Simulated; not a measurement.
# Ga2Na2Sb4K4, r2SCAN: a self-consistent calculation at fixed positions

Program: an electronic-structure code (development build), plane waves with its own PAW datasets. The cell is a known structure type with other elements put in, then strained and with its atoms displaced. It was generated, and needn't be a real material.

## Input

Lengths are in Å, energies in eV and positions fractional. Keys for the starting density, mixing and convergence are left out.

```yaml
crystal:
  lattice:
    - [-0.12696, 0.154788, 6.743667]
    - [7.207795, 0.003425, -0.131165]
    - [3.67113, 7.824353, -3.262218]
  atoms:
    - { symbol: Ga, position: [0.765274, 0.47579, 0.022006] }
    - { symbol: Ga, position: [0.221494, 0.500004, 0.00904] }
    - { symbol: Na, position: [0.260402, 0.985546, 0.016166] }
    - { symbol: Na, position: [0.771331, 0.996765, 0.989637] }
    - { symbol: Sb, position: [0.606554, 0.616824, 0.184073] }
    - { symbol: Sb, position: [0.417373, 0.378067, 0.809508] }
    - { symbol: Sb, position: [0.897568, 0.786938, 0.817046] }
    - { symbol: Sb, position: [0.067282, 0.21952, 0.151096] }
    - { symbol: K, position: [0.826516, 0.446176, 0.641255] }
    - { symbol: K, position: [0.195916, 0.587419, 0.363628] }
    - { symbol: K, position: [0.68114, 0.077677, 0.345068] }
    - { symbol: K, position: [0.338002, 0.925337, 0.640338] }
kpoints:
  mp_grid: { grid: [3, 3, 3], shift: [0.5, 0.5, 0.0] }
magnetization:
  spin_polarized: false
scf:
  occupations: { method: methfessel_paxton, width: 0.0272 }
  lower_state_search: "off"
hamiltonian:
  pseudopotentials: { kind: paw }
  xc: r2scan
basis:
  ecutwfc: 500
```

## Result

- Free energy: -42729.4577 eV per cell, -3560.7881 eV per atom (its zero depends on the PAW datasets)
- Energy extrapolated to zero smearing: -42729.4577 eV per cell
- Valence electrons: 140
- k-points at the start of the run: 14
- Spin: not polarised

Electrons near each atom are the smooth valence density's integral over a sphere (radii in Å: Ga 1.40, Na 1.40, Sb 1.40, K 1.40). The spheres may overlap, only waves up to 11 Å⁻¹ are summed, and the values aren't ionic charges.

| Atom | Electrons |
|---|---|
| Ga 1 | 12.20 |
| Ga 2 | 12.11 |
| Na 3 | 8.32 |
| Na 4 | 8.37 |
| Sb 5 | 13.22 |
| Sb 6 | 13.16 |
| Sb 7 | 13.28 |
| Sb 8 | 13.45 |
| K 9 | 7.85 |
| K 10 | 7.83 |
| K 11 | 7.82 |
| K 12 | 7.82 |

Long-wave Fourier components of the smooth valence density, as the integral over the cell of the density times exp(-iG·r), in electrons:

| h k l | d, Å | Re | Im |
|---|---|---|---|
| 0 0 1 | 7.894 | 45.5 | -1.23 |
| 0 1 1 | 6.559 | -17.6 | -2.28 |
| 0 1 0 | 6.548 | -21.3 | -0.01 |
| 1 0 0 | 6.298 | 3.37 | 4.27 |
| 1 0 -1 | 6.096 | 5.43 | 2.75 |
| 1 -1 -1 | 5.013 | -3.83 | -1.31 |
| 1 1 0 | 4.831 | -2.15 | -1.26 |
| 1 -1 0 | 4.295 | 13.2 | 0.29 |
| 0 1 2 | 4.254 | -5.35 | 0.94 |
| 0 1 -1 | 4.245 | -3.60 | -5.21 |
| 1 0 1 | 4.241 | 7.74 | 0.41 |
| 1 1 1 | 4.184 | -23.0 | -5.50 |
| 1 -1 -2 | 4.172 | -20.8 | 2.40 |
| 1 1 -1 | 4.060 | 18.9 | 0.73 |

This state isn't known to be the ground state.
